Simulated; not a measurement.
# K2Yb2Si2S8, a composed functional +U: a self-consistent calculation at fixed positions

Program: an electronic-structure code (development build), plane waves with its own PAW datasets. The cell is strained, with displaced atoms. It was generated, and needn't be a real material.

## Input

Lengths are in Å, energies in eV and positions fractional. Keys for the starting density, mixing and convergence are left out.

```yaml
crystal:
  lattice:
    - [6.107167, 0.034259, -0.096185]
    - [0.035566, 6.442008, -0.039521]
    - [-2.697188, -0.063542, 8.131566]
  atoms:
    - { symbol: K, position: [0.222846, 0.149565, 0.057266] }
    - { symbol: K, position: [0.746083, 0.685881, 0.929441] }
    - { symbol: Yb, position: [0.238556, 0.182651, 0.549373] }
    - { symbol: Yb, position: [0.761953, 0.670257, 0.445114] }
    - { symbol: Si, position: [0.260734, 0.675276, 0.348029] }
    - { symbol: Si, position: [0.762736, 0.20655, 0.645847] }
    - { symbol: S, position: [0.973071, 0.420582, 0.291064] }
    - { symbol: S, position: [0.970454, 0.94203, 0.704176] }
    - { symbol: S, position: [0.960006, 0.953056, 0.260875] }
    - { symbol: S, position: [0.056777, 0.49383, 0.73202] }
    - { symbol: S, position: [0.608613, 0.192614, 0.817101] }
    - { symbol: S, position: [0.396219, 0.68305, 0.163636] }
    - { symbol: S, position: [0.394876, 0.762463, 0.544935] }
    - { symbol: S, position: [0.554144, 0.210012, 0.449614] }
kpoints:
  mp_grid: { grid: [3, 3, 3], shift: [0.5, 0.5, 0.5] }
magnetization:
  spin_polarized: false
scf:
  occupations: { method: fermi_dirac }
hamiltonian:
  pseudopotentials: { kind: paw }
  xc: { exchange: r2scan, correlation: pbe }
  hubbard:
    projectors: all-electron-ortho-atomic
    sites: [{ species: Yb, l: f, u_eff: 5.04 }]
total_charge: 2
basis:
  ecutwfc: 500
```

## Result

- Free energy: -39240.9065 eV per cell, -2802.9219 eV per atom (its zero depends on the PAW datasets)
- Energy extrapolated to zero smearing: -39240.7183 eV per cell
- Valence electrons: 120
- k-points at the start of the run: 14
- Spin: not polarised

Electrons near each atom are the smooth valence density's integral over a sphere (radii in Å: K 1.40, Yb 1.40, Si 1.40, S 1.32). The spheres may overlap, only waves up to 11 Å⁻¹ are summed, and the values aren't ionic charges.

| Atom | Electrons |
|---|---|
| K 1 | 7.81 |
| K 2 | 7.81 |
| Yb 3 | 22.10 |
| Yb 4 | 21.99 |
| Si 5 | 4.66 |
| Si 6 | 4.87 |
| S 7 | 5.26 |
| S 8 | 5.42 |
| S 9 | 5.13 |
| S 10 | 5.14 |
| S 11 | 5.47 |
| S 12 | 5.44 |
| S 13 | 5.86 |
| S 14 | 5.91 |

Eigenvalues of the Hubbard occupation matrices (for one spin):

- Yb 3 4f: 0.79 0.99 0.99 1.00 1.00 1.00 1.00
- Yb 4 4f: 0.80 0.99 0.99 1.00 1.00 1.00 1.00

Long-wave Fourier components of the smooth valence density, as its integral over the cell times exp(-iG·r), in electrons:

| h k l | d, Å | Re | Im |
|---|---|---|---|
| 0 0 1 | 8.088 | -40.5 | -0.13 |
| 0 1 0 | 6.441 | 0.94 | 0.56 |
| 1 0 0 | 5.766 | 6.84 | 0.10 |
| 1 0 -1 | 5.659 | -3.12 | 0.95 |
| 0 1 -1 | 5.068 | -12.2 | -4.69 |
| 0 1 1 | 5.010 | 14.4 | 8.30 |
| 1 1 0 | 4.311 | -33.9 | -17.8 |
| 1 1 -1 | 4.283 | 27.6 | 10.9 |
| 1 -1 0 | 4.282 | 33.6 | -17.2 |
| 1 -1 -1 | 4.220 | -19.0 | 13.7 |
| 1 0 1 | 4.100 | 2.49 | 0.39 |
| 0 0 2 | 4.044 | 25.6 | 0.80 |
| 1 0 -2 | 3.986 | 21.9 | -2.16 |
| 1 -1 1 | 3.461 | -14.6 | 9.21 |

This state isn't known to be the ground state.
